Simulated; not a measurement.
# AlP, a composed functional: a self-consistent calculation at fixed positions

Program: an electronic-structure code (development build), plane waves with its own PAW datasets. The cell matches entry 1011301 of the Crystallography Open Database, at 1.004 times its volume per atom.

## Input

Lengths are in Å, energies in eV and positions fractional. Keys for the starting density, mixing and convergence are left out.

```yaml
crystal:
  lattice:
    - [0.0, 2.713953, 2.713953]
    - [2.713953, 0.0, 2.713953]
    - [2.713953, 2.713953, 0.0]
  atoms:
    - { symbol: Al, position: [0.0, 0.0, 0.0] }
    - { symbol: P, position: [0.25, 0.25, 0.25] }
kpoints:
  mp_grid: { grid: [4, 4, 4], shift: [0, 0, 0] }
magnetization:
  spin_polarized: false
scf:
  occupations: { method: fermi_dirac }
hamiltonian:
  pseudopotentials: { kind: paw }
  xc:
    exchange: pbe
    correlation: pbe
    exx: { coeff: 0.367, omega: 0.258 }
basis:
  ecutwfc: 420
```

## Result

The hybrid ran on the mesh above. Its free energy and density were then corrected to a 6×6×6 mesh, by adding the change that a PBE run showed between the two meshes.

- Free energy: -1295.9002 eV per cell, -647.9501 eV per atom (its zero depends on the PAW datasets)
- Valence electrons: 8
- k-points at the start of the run: 8
- Spin: not polarised

Electrons near each atom are the smooth valence density's integral over a sphere (radii in Å: Al 1.40, P 1.39). The spheres may overlap, only waves up to 11 Å⁻¹ are summed, and the values aren't ionic charges.

| Atom | Electrons |
|---|---|
| Al 1 | 2.36 |
| P 2 | 4.83 |

Long-wave Fourier components of the smooth valence density, as its integral over the cell times exp(-iG·r), in electrons:

| h k l | d, Å | Re | Im |
|---|---|---|---|
| 0 1 0 | 3.134 | 0.57 | -2.07 |
| 1 0 0 | 3.134 | 0.57 | -2.07 |
| 1 1 1 | 3.134 | 0.57 | 2.07 |
| 0 0 1 | 3.134 | 0.57 | -2.07 |
| 0 1 1 | 2.714 | -1.14 | 0.00 |
| 1 0 1 | 2.714 | -1.14 | 0.00 |
| 1 1 0 | 2.714 | -1.14 | 0.00 |
| 1 1 2 | 1.919 | 0.04 | 0.00 |
| 1 2 1 | 1.919 | 0.04 | 0.00 |
| 1 -1 0 | 1.919 | 0.04 | 0.00 |
| 2 1 1 | 1.919 | 0.04 | 0.00 |
| 0 1 -1 | 1.919 | 0.04 | 0.00 |
| 1 0 -1 | 1.919 | 0.04 | 0.00 |
| 0 2 1 | 1.637 | -0.21 | -0.19 |

This state isn't known to be the ground state.
